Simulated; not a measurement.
# Rh7OsSi8Tm4, LDA: a self-consistent calculation at fixed positions

Program: an electronic-structure code (development build), plane waves with its own PAW datasets. The cell is a crystal's, with a point defect. It was generated, and needn't be a real material.

## Input

Lengths are in Å, energies in eV and positions fractional. Keys for the starting density, mixing and convergence are left out.

```yaml
crystal:
  lattice:
    - [-2.06848, 6.056203, 4.819977]
    - [6.069304, -2.11433, 4.88194]
    - [1.956942, 2.002792, -4.846181]
  atoms:
    - { symbol: Rh, position: [0.380436, 0.141289, 0.019588] }
    - { symbol: Os, position: [0.373541, 0.630142, 0.476781] }
    - { symbol: Rh, position: [0.883553, 0.114327, 0.482447] }
    - { symbol: Rh, position: [0.8706, 0.639689, 0.033238] }
    - { symbol: Rh, position: [0.103488, 0.354801, 0.94388] }
    - { symbol: Rh, position: [0.127461, 0.8796, 0.496463] }
    - { symbol: Rh, position: [0.648614, 0.40107, 0.546342] }
    - { symbol: Rh, position: [0.617692, 0.856978, 0.991992] }
    - { symbol: Si, position: [0.155578, 0.211834, 0.593435] }
    - { symbol: Si, position: [0.211872, 0.675013, 0.096851] }
    - { symbol: Si, position: [0.666807, 0.174956, 0.129897] }
    - { symbol: Si, position: [0.720708, 0.703223, 0.63262] }
    - { symbol: Si, position: [0.316444, 0.304047, 0.374601] }
    - { symbol: Si, position: [0.326702, 0.807157, 0.8706] }
    - { symbol: Si, position: [0.8197, 0.275936, 0.878643] }
    - { symbol: Si, position: [0.80536, 0.815135, 0.351709] }
    - { symbol: Tm, position: [0.99187, 0.989504, 0.0333] }
    - { symbol: Tm, position: [0.987103, 0.468684, 0.491977] }
    - { symbol: Tm, position: [0.500162, 0.008166, 0.520255] }
    - { symbol: Tm, position: [0.496422, 0.510307, 0.964723] }
kpoints:
  mp_grid: { grid: [3, 3, 4], shift: [0.5, 0.0, 0.0] }
magnetization:
  spin_polarized: false
scf:
  occupations: { method: fermi_dirac }
  lower_state_search: "off"
hamiltonian:
  pseudopotentials: { kind: paw }
  xc: lda
basis:
  ecutwfc: 420
```

## Result

- Free energy: -110682.9050 eV per cell, -5534.1452 eV per atom (its zero depends on the PAW datasets)
- Energy extrapolated to zero smearing: -110682.1221 eV per cell
- Valence electrons: 259
- k-points at the start of the run: 19
- Spin: not polarised

Electrons near each atom are the smooth valence density's integral over a sphere (radii in Å: Rh 1.40, Os 1.40, Si 1.40, Tm 1.40). The spheres may overlap, only waves up to 11 Å⁻¹ are summed, and the values aren't ionic charges.

| Atom | Electrons |
|---|---|
| Rh 1 | 16.71 |
| Os 2 | 15.17 |
| Rh 3 | 17.01 |
| Rh 4 | 16.73 |
| Rh 5 | 16.85 |
| Rh 6 | 16.50 |
| Rh 7 | 16.58 |
| Rh 8 | 16.93 |
| Si 9 | 4.73 |
| Si 10 | 3.99 |
| Si 11 | 4.18 |
| Si 12 | 3.97 |
| Si 13 | 4.01 |
| Si 14 | 4.23 |
| Si 15 | 3.93 |
| Si 16 | 4.68 |
| Tm 17 | 21.04 |
| Tm 18 | 21.04 |
| Tm 19 | 20.94 |
| Tm 20 | 21.02 |

Long-wave Fourier components of the smooth valence density, as its integral over the cell times exp(-iG·r), in electrons:

| h k l | d, Å | Re | Im |
|---|---|---|---|
| 0 1 0 | 7.437 | 1.61 | -1.08 |
| 1 0 0 | 7.423 | 3.25 | 5.87 |
| 1 -1 0 | 5.766 | 5.46 | 3.82 |
| 0 1 -1 | 5.058 | -7.04 | 17.1 |
| 1 0 -1 | 5.012 | -5.01 | 10.5 |
| 1 1 0 | 4.858 | -1.12 | -10.1 |
| 0 0 1 | 4.851 | 0.37 | 2.70 |
| 1 1 -1 | 4.848 | -34.5 | 9.48 |
| 0 2 -1 | 3.731 | -1.74 | -8.91 |
| 1 -1 1 | 3.728 | 57.5 | -0.85 |
| 0 2 0 | 3.719 | 52.8 | 5.13 |
| 2 0 0 | 3.712 | 62.4 | 5.51 |
| 1 -1 -1 | 3.696 | 64.5 | 3.65 |
| 2 0 -1 | 3.691 | -8.45 | -0.20 |

This state isn't known to be the ground state.
